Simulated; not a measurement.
# Br8PdHf2Rb2, a composed functional: a self-consistent calculation at fixed positions

Program: an electronic-structure code (development build), plane waves with its own PAW datasets. The cell is a known structure type with other elements put in, at an estimated volume. It was generated, and needn't be a real material.

## Input

Lengths are in Å, energies in eV and positions fractional. Keys for the starting density, mixing and convergence are left out.

```yaml
crystal:
  lattice:
    - [5.82343565, 3.48708449, 0.0]
    - [5.82343565, -3.48708449, 0.0]
    - [3.36033662, 0.0, -9.48929136]
  atoms:
    - { symbol: Br, position: [0.9144, 0.9144, 0.695] }
    - { symbol: Br, position: [0.0856, 0.0856, 0.305] }
    - { symbol: Pd, position: [0.0, 0.0, 0.0] }
    - { symbol: Br, position: [0.3484, 0.3484, 0.4979] }
    - { symbol: Br, position: [0.6516, 0.6516, 0.5021] }
    - { symbol: Br, position: [0.8968, 0.373, 0.8663] }
    - { symbol: Br, position: [0.627, 0.1032, 0.1337] }
    - { symbol: Br, position: [0.1032, 0.627, 0.1337] }
    - { symbol: Br, position: [0.373, 0.8968, 0.8663] }
    - { symbol: Hf, position: [0.1321, 0.1321, 0.6074] }
    - { symbol: Hf, position: [0.8679, 0.8679, 0.3926] }
    - { symbol: Rb, position: [0.3973, 0.3973, 0.8335] }
    - { symbol: Rb, position: [0.6027, 0.6027, 0.1665] }
kpoints:
  mp_grid: { grid: [3, 3, 2], shift: [0.0, 0.0, 0.0] }
magnetization:
  spin_polarized: false
scf:
  occupations: { method: fermi_dirac }
  lower_state_search: "off"
hamiltonian:
  pseudopotentials: { kind: paw }
  xc: { exchange: slater, correlation: pbe }
basis:
  ecutwfc: 420
```

## Result

- Free energy: -65078.4982 eV per cell, -5006.0383 eV per atom (its zero depends on the PAW datasets)
- Energy extrapolated to zero smearing: -65078.3058 eV per cell
- Valence electrons: 144
- k-points at the start of the run: 8
- Spin: not polarised

Electrons near each atom are the smooth valence density's integral over a sphere (radii in Å: Br 1.40, Pd 1.40, Hf 1.40, Rb 1.40). The spheres may overlap, only waves up to 11 Å⁻¹ are summed, and the values aren't ionic charges.

| Atom | Electrons |
|---|---|
| Br 1 | 6.13 |
| Br 2 | 6.13 |
| Pd 3 | 17.61 |
| Br 4 | 6.12 |
| Br 5 | 6.12 |
| Br 6 | 6.13 |
| Br 7 | 6.13 |
| Br 8 | 6.13 |
| Br 9 | 6.13 |
| Hf 10 | 23.93 |
| Hf 11 | 23.93 |
| Rb 12 | 7.44 |
| Rb 13 | 7.44 |

Long-wave Fourier components of the smooth valence density, as its integral over the cell times exp(-iG·r), in electrons:

| h k l | d, Å | Re | Im |
|---|---|---|---|
| 0 0 1 | 9.489 | -13.2 | 0.00 |
| 0 1 0 | 5.887 | 39.7 | 0.00 |
| 1 0 0 | 5.887 | 39.7 | 0.00 |
| 1 1 1 | 5.637 | 44.9 | 0.00 |
| 1 1 0 | 5.489 | 14.2 | 0.00 |
| 0 1 1 | 5.459 | 13.7 | 0.00 |
| 1 0 1 | 5.459 | 13.7 | 0.00 |
| 0 0 2 | 4.745 | 18.2 | 0.00 |
| 0 1 -1 | 4.644 | -31.4 | 0.00 |
| 1 0 -1 | 4.644 | -31.4 | 0.00 |
| 1 1 2 | 4.386 | -21.6 | 0.00 |
| 1 1 -1 | 4.185 | -3.20 | 0.00 |
| 0 1 2 | 4.067 | -5.64 | 0.00 |
| 1 0 2 | 4.067 | -5.64 | 0.00 |

This state isn't known to be the ground state.
